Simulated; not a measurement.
# La2S2O2, a composed functional: a self-consistent calculation at fixed positions

Program: an electronic-structure code (development build), plane waves with its own PAW datasets. The cell is a known structure type with other elements put in, at an estimated volume. It was generated, and needn't be a real material.

## Input

Lengths are in Å, energies in eV and positions fractional. Keys for the starting density, mixing and convergence are left out.

```yaml
crystal:
  lattice:
    - [3.982879, 0.0, 0.0]
    - [0.0, 3.982879, 0.0]
    - [0.0, 0.0, 7.121253]
  atoms:
    - { symbol: La, position: [0.25, 0.25, 0.18833] }
    - { symbol: La, position: [0.75, 0.75, 0.81167] }
    - { symbol: S, position: [0.25, 0.25, 0.63272] }
    - { symbol: S, position: [0.75, 0.75, 0.36728] }
    - { symbol: O, position: [0.75, 0.25, 0.0] }
    - { symbol: O, position: [0.25, 0.75, 0.0] }
kpoints:
  mp_grid: { grid: [3, 3, 2], shift: [0, 0, 0] }
magnetization:
  spin_polarized: false
scf:
  occupations: { method: fermi_dirac, width: 0.0295 }
hamiltonian:
  pseudopotentials: { kind: paw }
  xc:
    exchange: pbe
    correlation: pbe
    exx: [{ coeff: 0.153, omega: 0.616 }, { coeff: 0.08 }]
basis:
  ecutwfc: 420
```

## Result

The hybrid ran on the mesh above. Its free energy and density were then corrected to a 5×5×3 mesh, by adding the change that a PBE run showed between the two meshes.

- Free energy: -15452.6036 eV per cell, -2575.4339 eV per atom (its zero depends on the PAW datasets)
- Valence electrons: 46
- k-points at the start of the run: 6
- Spin: not polarised

Electrons near each atom are the smooth valence density's integral over a sphere (radii in Å: La 1.40, S 1.32, O 0.95). The spheres may overlap, only waves up to 11 Å⁻¹ are summed, and the values aren't ionic charges.

| Atom | Electrons |
|---|---|
| La 1 | 8.23 |
| La 2 | 8.23 |
| S 3 | 5.14 |
| S 4 | 5.14 |
| O 5 | 5.69 |
| O 6 | 5.69 |

Long-wave Fourier components of the smooth valence density, as the integral over the cell of the density times exp(-iG·r), in electrons:

| h k l | d, Å | Re | Im |
|---|---|---|---|
| 0 0 1 | 7.121 | 11.3 | 0.00 |
| 0 0 2 | 3.561 | 1.97 | 0.00 |
| 0 1 1 | 3.476 | -4.47 | 0.00 |
| 0 1 -1 | 3.476 | 4.47 | 0.00 |
| 1 0 1 | 3.476 | -4.47 | 0.00 |
| 1 0 -1 | 3.476 | 4.47 | 0.00 |
| 1 1 0 | 2.816 | -3.01 | 0.00 |
| 1 -1 0 | 2.816 | 3.01 | 0.00 |
| 0 1 2 | 2.655 | -8.55 | 0.00 |
| 0 1 -2 | 2.655 | 8.55 | 0.00 |
| 1 0 2 | 2.655 | -8.55 | 0.00 |
| 1 0 -2 | 2.655 | 8.55 | 0.00 |
| 1 1 1 | 2.619 | 8.48 | 0.00 |
| 1 1 -1 | 2.619 | 8.48 | 0.00 |

This state isn't known to be the ground state.
